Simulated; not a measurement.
# Ru2Si2Lu, LDA: a self-consistent calculation at fixed positions

Program: an electronic-structure code (development build), plane waves with its own PAW datasets. The cell is a known structure type with other elements put in, at an estimated volume. It was generated, and needn't be a real material.

## Input

Lengths are in Å, energies in eV and positions fractional. Keys for the starting density, mixing and convergence are left out.

```yaml
crystal:
  lattice:
    - [0.0, 4.162195, 0.0]
    - [4.162195, 0.0, 0.0]
    - [2.081097, 2.081097, -4.836769]
  atoms:
    - { symbol: Ru, position: [0.75, 0.25, 0.5] }
    - { symbol: Ru, position: [0.25, 0.75, 0.5] }
    - { symbol: Si, position: [0.375, 0.375, 0.25] }
    - { symbol: Si, position: [0.625, 0.625, 0.75] }
    - { symbol: Lu, position: [0.0, 0.0, 0.0] }
kpoints:
  mp_grid: { grid: [5, 5, 4], shift: [0.0, 0.0, 0.5] }
magnetization:
  spin_polarized: false
scf:
  occupations: { method: fermi_dirac }
  lower_state_search: "off"
hamiltonian:
  pseudopotentials: { kind: paw }
  xc: lda
basis:
  ecutwfc: 420
```

## Result

- Free energy: -27231.0324 eV per cell, -5446.2065 eV per atom (its zero depends on the PAW datasets)
- Energy extrapolated to zero smearing: -27230.9896 eV per cell
- Valence electrons: 65
- k-points at the start of the run: 30
- Spin: not polarised

Electrons near each atom are the smooth valence density's integral over a sphere (radii in Å: Ru 1.40, Si 1.40, Lu 1.40). The spheres may overlap, only waves up to 11 Å⁻¹ are summed, and the values aren't ionic charges.

| Atom | Electrons |
|---|---|
| Ru 1 | 15.40 |
| Ru 2 | 15.40 |
| Si 3 | 3.91 |
| Si 4 | 3.91 |
| Lu 5 | 22.81 |

Long-wave Fourier components of the smooth valence density, as its integral over the cell times exp(-iG·r), in electrons:

| h k l | d, Å | Re | Im |
|---|---|---|---|
| 0 0 1 | 4.837 | -5.10 | 0.00 |
| 0 1 0 | 3.823 | 16.8 | 0.00 |
| 0 1 1 | 3.823 | 16.8 | 0.00 |
| 1 0 0 | 3.823 | 16.8 | 0.00 |
| 1 0 1 | 3.823 | 16.8 | 0.00 |
| 1 1 1 | 2.943 | 0.02 | 0.00 |
| 0 1 2 | 2.549 | 16.3 | 0.00 |
| 0 1 -1 | 2.549 | 16.3 | 0.00 |
| 1 0 2 | 2.549 | 16.3 | 0.00 |
| 1 0 -1 | 2.549 | 16.3 | 0.00 |
| 1 1 0 | 2.514 | 31.2 | 0.00 |
| 1 1 2 | 2.514 | 31.2 | 0.00 |
| 1 -1 1 | 2.514 | 31.2 | 0.00 |
| 1 -1 -1 | 2.514 | 31.2 | 0.00 |

This state isn't known to be the ground state.
